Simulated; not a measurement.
# Lu7K8S16, a composed functional: a self-consistent calculation at fixed positions

Program: an electronic-structure code (development build), plane waves with its own PAW datasets. The cell is a crystal's, with a point defect. It was generated, and needn't be a real material.

## Input

Lengths are in Å, energies in eV and positions fractional. Keys for the starting density, mixing and convergence are left out.

```yaml
crystal:
  lattice:
    - [7.936701, 0.026647, -0.083268]
    - [-3.945274, 6.952864, 0.059843]
    - [-4.114382, 2.347556, 14.722572]
  atoms:
    - { symbol: Lu, position: [0.25159, 0.234189, 0.255387] }
    - { symbol: Lu, position: [0.23908, 0.252861, 0.746202] }
    - { symbol: Lu, position: [0.245252, 0.746853, 0.245603] }
    - { symbol: Lu, position: [0.76241, 0.237004, 0.244514] }
    - { symbol: Lu, position: [0.740853, 0.247559, 0.746757] }
    - { symbol: Lu, position: [0.748403, 0.754183, 0.261872] }
    - { symbol: Lu, position: [0.749211, 0.737098, 0.75872] }
    - { symbol: K, position: [0.012202, 0.016021, 0.005752] }
    - { symbol: K, position: [0.989723, 0.984763, 0.50536] }
    - { symbol: K, position: [0.015996, 0.497085, 0.00175] }
    - { symbol: K, position: [0.002556, 0.512033, 0.49521] }
    - { symbol: K, position: [0.512908, 0.008232, 0.988432] }
    - { symbol: K, position: [0.500888, 0.997464, 0.511193] }
    - { symbol: K, position: [0.517622, 0.514658, 0.988501] }
    - { symbol: K, position: [0.48612, 0.465466, 0.498075] }
    - { symbol: S, position: [0.149834, 0.425869, 0.351137] }
    - { symbol: S, position: [0.108437, 0.381204, 0.853666] }
    - { symbol: S, position: [0.094763, 0.866669, 0.354754] }
    - { symbol: S, position: [0.138031, 0.890576, 0.856718] }
    - { symbol: S, position: [0.624311, 0.378835, 0.357851] }
    - { symbol: S, position: [0.615147, 0.392228, 0.863157] }
    - { symbol: S, position: [0.627944, 0.896607, 0.346716] }
    - { symbol: S, position: [0.629461, 0.903694, 0.850913] }
    - { symbol: S, position: [0.363973, 0.125218, 0.148486] }
    - { symbol: S, position: [0.382301, 0.099048, 0.646743] }
    - { symbol: S, position: [0.362547, 0.612903, 0.146988] }
    - { symbol: S, position: [0.371977, 0.603965, 0.658029] }
    - { symbol: S, position: [0.871256, 0.113042, 0.15592] }
    - { symbol: S, position: [0.857005, 0.102011, 0.647744] }
    - { symbol: S, position: [0.904348, 0.622034, 0.161835] }
    - { symbol: S, position: [0.888615, 0.631837, 0.642817] }
kpoints:
  mp_grid: { grid: [3, 3, 2], shift: [0.0, 0.5, 0.0] }
magnetization:
  spin_polarized: false
scf:
  occupations: { method: fermi_dirac }
  lower_state_search: "off"
hamiltonian:
  pseudopotentials: { kind: paw }
  xc:
    exchange: { pbe: { weight: 1.0, kappa: 0.524, mu: 0.2418 } }
    correlation: lda
basis:
  ecutwfc: 420
```

## Result

- Free energy: -131051.0845 eV per cell, -4227.4543 eV per atom (its zero depends on the PAW datasets)
- Energy extrapolated to zero smearing: -131050.8378 eV per cell
- Valence electrons: 343
- k-points at the start of the run: 10
- Spin: not polarised

Electrons near each atom are the smooth valence density's integral over a sphere (radii in Å: Lu 1.40, K 1.40, S 1.32). The spheres may overlap, only waves up to 11 Å⁻¹ are summed, and the values aren't ionic charges.

| Atom | Electrons |
|---|---|
| Lu 1 | 22.79 |
| Lu 2 | 22.76 |
| Lu 3 | 22.95 |
| Lu 4 | 22.88 |
| Lu 5 | 22.79 |
| Lu 6 | 22.87 |
| Lu 7 | 22.76 |
| K 8 | 7.87 |
| K 9 | 7.88 |
| K 10 | 7.88 |
| K 11 | 7.88 |
| K 12 | 7.88 |
| K 13 | 7.88 |
| K 14 | 7.88 |
| K 15 | 7.88 |
| S 16 | 5.45 |
| S 17 | 5.25 |
| S 18 | 5.47 |
| S 19 | 5.24 |
| S 20 | 5.40 |
| S 21 | 5.43 |
| S 22 | 5.49 |
| S 23 | 5.30 |
| S 24 | 5.44 |
| S 25 | 5.27 |
| S 26 | 5.40 |
| S 27 | 5.29 |
| S 28 | 5.53 |
| S 29 | 5.42 |
| S 30 | 5.47 |
| S 31 | 5.23 |

Long-wave Fourier components of the smooth valence density, as its integral over the cell times exp(-iG·r), in electrons:

| h k l | d, Å | Re | Im |
|---|---|---|---|
| 0 0 1 | 14.672 | -1.03 | -23.7 |
| 0 0 2 | 7.336 | -122 | 4.07 |
| 0 1 0 | 6.875 | 2.74 | -22.0 |
| 1 0 0 | 6.815 | 3.00 | 21.7 |
| 1 -1 -1 | 6.815 | -4.36 | -18.6 |
| 0 1 1 | 6.652 | 23.1 | -4.23 |
| 1 0 -1 | 6.627 | 23.1 | 4.59 |
| 1 -1 0 | 6.524 | 20.3 | 0.71 |
| 1 -1 -2 | 5.886 | -22.0 | -13.2 |
| 0 1 -1 | 5.872 | -22.9 | 2.75 |
| 1 0 1 | 5.814 | -22.6 | -5.81 |
| 1 0 -2 | 5.480 | 2.87 | -18.6 |
| 0 1 2 | 5.477 | -8.71 | 15.8 |
| 1 -1 1 | 5.365 | -0.41 | 24.1 |

This state isn't known to be the ground state.
